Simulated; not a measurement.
# LaGe3, a composed functional: a self-consistent calculation at fixed positions

Program: an electronic-structure code (development build), plane waves with its own PAW datasets. The cell is a known structure type with other elements put in, at an estimated volume. It was generated, and needn't be a real material.

## Input

Lengths are in Å, energies in eV and positions fractional. Keys for the starting density, mixing and convergence are left out.

```yaml
crystal:
  lattice:
    - [4.377751, 0.0, 0.0]
    - [0.0, 4.377751, 0.0]
    - [0.0, 0.0, 4.377751]
  atoms:
    - { symbol: La, position: [0.0, 0.0, 0.0] }
    - { symbol: Ge, position: [0.0, 0.5, 0.5] }
    - { symbol: Ge, position: [0.5, 0.0, 0.5] }
    - { symbol: Ge, position: [0.5, 0.5, 0.0] }
kpoints:
  mp_grid: { grid: [4, 4, 4], shift: [0.5, 0.5, 0.5] }
magnetization:
  spin_polarized: false
scf:
  occupations: { method: methfessel_paxton, width: 0.023 }
  lower_state_search: "off"
hamiltonian:
  pseudopotentials: { kind: paw }
  xc: { exchange: r2scan, correlation: pbe }
basis:
  ecutwfc: 500
```

## Result

- Free energy: -19172.3820 eV per cell, -4793.0955 eV per atom (its zero depends on the PAW datasets)
- Energy extrapolated to zero smearing: -19172.3820 eV per cell
- Valence electrons: 53
- k-points at the start of the run: 4
- Spin: not polarised

Electrons near each atom are the smooth valence density's integral over a sphere (radii in Å: La 1.40, Ge 1.40). The spheres may overlap, only waves up to 11 Å⁻¹ are summed, and the values aren't ionic charges.

| Atom | Electrons |
|---|---|
| La 1 | 8.33 |
| Ge 2 | 12.79 |
| Ge 3 | 12.79 |
| Ge 4 | 12.79 |

Long-wave Fourier components of the smooth valence density, as the integral over the cell of the density times exp(-iG·r), in electrons:

| h k l | d, Å | Re | Im |
|---|---|---|---|
| 0 0 1 | 4.378 | -4.91 | 0.00 |
| 0 1 0 | 4.378 | -4.91 | 0.00 |
| 1 0 0 | 4.378 | -4.91 | 0.00 |
| 0 1 1 | 3.095 | -5.71 | 0.00 |
| 0 1 -1 | 3.095 | -5.71 | 0.00 |
| 1 0 1 | 3.095 | -5.71 | 0.00 |
| 1 0 -1 | 3.095 | -5.71 | 0.00 |
| 1 1 0 | 3.095 | -5.71 | 0.00 |
| 1 -1 0 | 3.095 | -5.71 | 0.00 |
| 1 1 1 | 2.527 | 28.8 | 0.00 |
| 1 1 -1 | 2.527 | 28.8 | 0.00 |
| 1 -1 1 | 2.527 | 28.8 | 0.00 |
| 1 -1 -1 | 2.527 | 28.8 | 0.00 |
| 0 0 2 | 2.189 | 25.2 | 0.00 |

This state isn't known to be the ground state.
